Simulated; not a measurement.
# PdN2F6, a composed functional: a self-consistent calculation at fixed positions

Program: an electronic-structure code (development build), plane waves with its own PAW datasets. The cell is a known structure type with other elements put in, at an estimated volume. It was generated, and needn't be a real material.

## Input

Lengths are in Å, energies in eV and positions fractional. Keys for the starting density, mixing and convergence are left out.

```yaml
crystal:
  lattice:
    - [3.036738, 5.259781, 0.0]
    - [-3.036738, 5.259781, 0.0]
    - [0.0, 0.0, 4.725497]
  atoms:
    - { symbol: Pd, position: [0.0, 0.0, 0.0] }
    - { symbol: "N", position: [0.6667, 0.6666, 0.703] }
    - { symbol: "N", position: [0.3333, 0.3334, 0.297] }
    - { symbol: F, position: [0.3126, 0.8437, 0.2324] }
    - { symbol: F, position: [0.8437, 0.3126, 0.2324] }
    - { symbol: F, position: [0.8437, 0.8437, 0.2324] }
    - { symbol: F, position: [0.1563, 0.1563, 0.7676] }
    - { symbol: F, position: [0.1563, 0.6874, 0.7676] }
    - { symbol: F, position: [0.6874, 0.1563, 0.7676] }
kpoints:
  mp_grid: { grid: [4, 4, 4], shift: [0.0, 0.0, 0.5] }
magnetization:
  spin_polarized: false
scf:
  occupations: { method: fermi_dirac }
  lower_state_search: "off"
hamiltonian:
  pseudopotentials: { kind: paw }
  xc: { exchange: { pbe: 0.72, rpbe: 0.28 }, correlation: pbe }
basis:
  ecutwfc: 420
```

## Result

- Free energy: -12573.2174 eV per cell, -1397.0242 eV per atom (its zero depends on the PAW datasets)
- Energy extrapolated to zero smearing: -12572.8728 eV per cell
- Valence electrons: 70
- k-points at the start of the run: 20
- Spin: not polarised

Electrons near each atom are the smooth valence density's integral over a sphere (radii in Å: Pd 1.40, N 1.02, F 0.96). The spheres may overlap, only waves up to 11 Å⁻¹ are summed, and the values aren't ionic charges.

| Atom | Electrons |
|---|---|
| Pd 1 | 17.55 |
| N 2 | 3.84 |
| N 3 | 3.84 |
| F 4 | 6.55 |
| F 5 | 6.55 |
| F 6 | 6.55 |
| F 7 | 6.55 |
| F 8 | 6.55 |
| F 9 | 6.55 |

Long-wave Fourier components of the smooth valence density, as its integral over the cell times exp(-iG·r), in electrons:

| h k l | d, Å | Re | Im |
|---|---|---|---|
| 0 1 0 | 5.260 | 20.2 | 0.00 |
| 1 1 0 | 5.260 | 20.2 | 0.00 |
| 1 0 0 | 5.260 | 20.2 | 0.00 |
| 0 0 1 | 4.726 | 16.3 | 0.00 |
| 0 1 1 | 3.515 | 17.3 | 0.00 |
| 0 1 -1 | 3.515 | 11.4 | 0.00 |
| 1 1 1 | 3.515 | 11.4 | 0.00 |
| 1 1 -1 | 3.515 | 17.3 | 0.00 |
| 1 0 1 | 3.515 | 17.3 | 0.00 |
| 1 0 -1 | 3.515 | 11.4 | 0.00 |
| 1 2 0 | 3.037 | 6.92 | 0.00 |
| 1 -1 0 | 3.037 | 6.92 | 0.00 |
| 2 1 0 | 3.037 | 6.92 | 0.00 |
| 0 2 0 | 2.630 | -7.16 | 0.00 |

This state isn't known to be the ground state.
